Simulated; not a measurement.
# EuHg2, PBE: a self-consistent calculation at fixed positions

Program: an electronic-structure code (development build), plane waves with its own PAW datasets. The cell is strained, with displaced atoms. It was generated, and needn't be a real material.

## Input

Lengths are in Å, energies in eV and positions fractional. Keys for the starting density, mixing and convergence are left out.

```yaml
crystal:
  lattice:
    - [5.025719, -0.014938, -0.020847]
    - [-2.525796, 4.169471, 0.124889]
    - [-0.015541, 0.098532, 3.573402]
  atoms:
    - { symbol: Eu, position: [0.998483, 0.016315, 0.96153] }
    - { symbol: Hg, position: [0.331933, 0.66826, 0.506897] }
    - { symbol: Hg, position: [0.693827, 0.334876, 0.472614] }
kpoints:
  mp_grid: { grid: [4, 4, 5], shift: [0.5, 0.0, 0.5] }
magnetization:
  spin_polarized: true
scf:
  occupations: { method: fermi_dirac }
hamiltonian:
  pseudopotentials: { kind: paw }
  xc: pbe
basis:
  ecutwfc: 420
```

## Result

- Free energy: -36394.6667 eV per cell, -12131.5556 eV per atom (its zero depends on the PAW datasets)
- Energy extrapolated to zero smearing: -36394.6195 eV per cell
- Valence electrons: 57
- k-points at the start of the run: 40
- Spin: collinear
- Total spin moment of the cell: about 7.0 μB

Electrons near each atom are the smooth valence density's integral over a sphere (radii in Å: Eu 1.40, Hg 1.40). The spheres may overlap, only waves up to 11 Å⁻¹ are summed, and the values aren't ionic charges. The spin moments are the program's own, from other spheres that don't overlap.

| Atom | Electrons | Spin moment, μB |
|---|---|---|
| Eu 1 | 14.81 | 6.73 |
| Hg 2 | 18.70 | 0.00 |
| Hg 3 | 18.70 | 0.00 |

Long-wave Fourier components of the smooth valence density, as its integral over the cell times exp(-iG·r), in electrons:

| h k l | d, Å | Re | Im |
|---|---|---|---|
| 1 -1 0 | 4.312 | -5.66 | 2.70 |
| 1 0 0 | 4.290 | -0.72 | 1.19 |
| 0 1 0 | 4.157 | -3.31 | -1.11 |
| 0 0 1 | 3.569 | -17.4 | 0.86 |
| 1 -1 -1 | 2.799 | 24.4 | -3.28 |
| 0 1 1 | 2.785 | 18.4 | 1.78 |
| 1 0 1 | 2.773 | 20.7 | 2.04 |
| 1 0 -1 | 2.716 | 15.8 | -3.10 |
| 1 -1 1 | 2.703 | 19.2 | 2.96 |
| 0 1 -1 | 2.637 | 21.1 | -3.86 |
| 2 -1 0 | 2.513 | 28.4 | -2.14 |
| 1 -2 0 | 2.433 | 27.7 | 0.43 |
| 1 1 0 | 2.421 | 27.6 | -2.53 |
| 2 -2 0 | 2.156 | 0.81 | 2.33 |

This state isn't known to be the ground state.
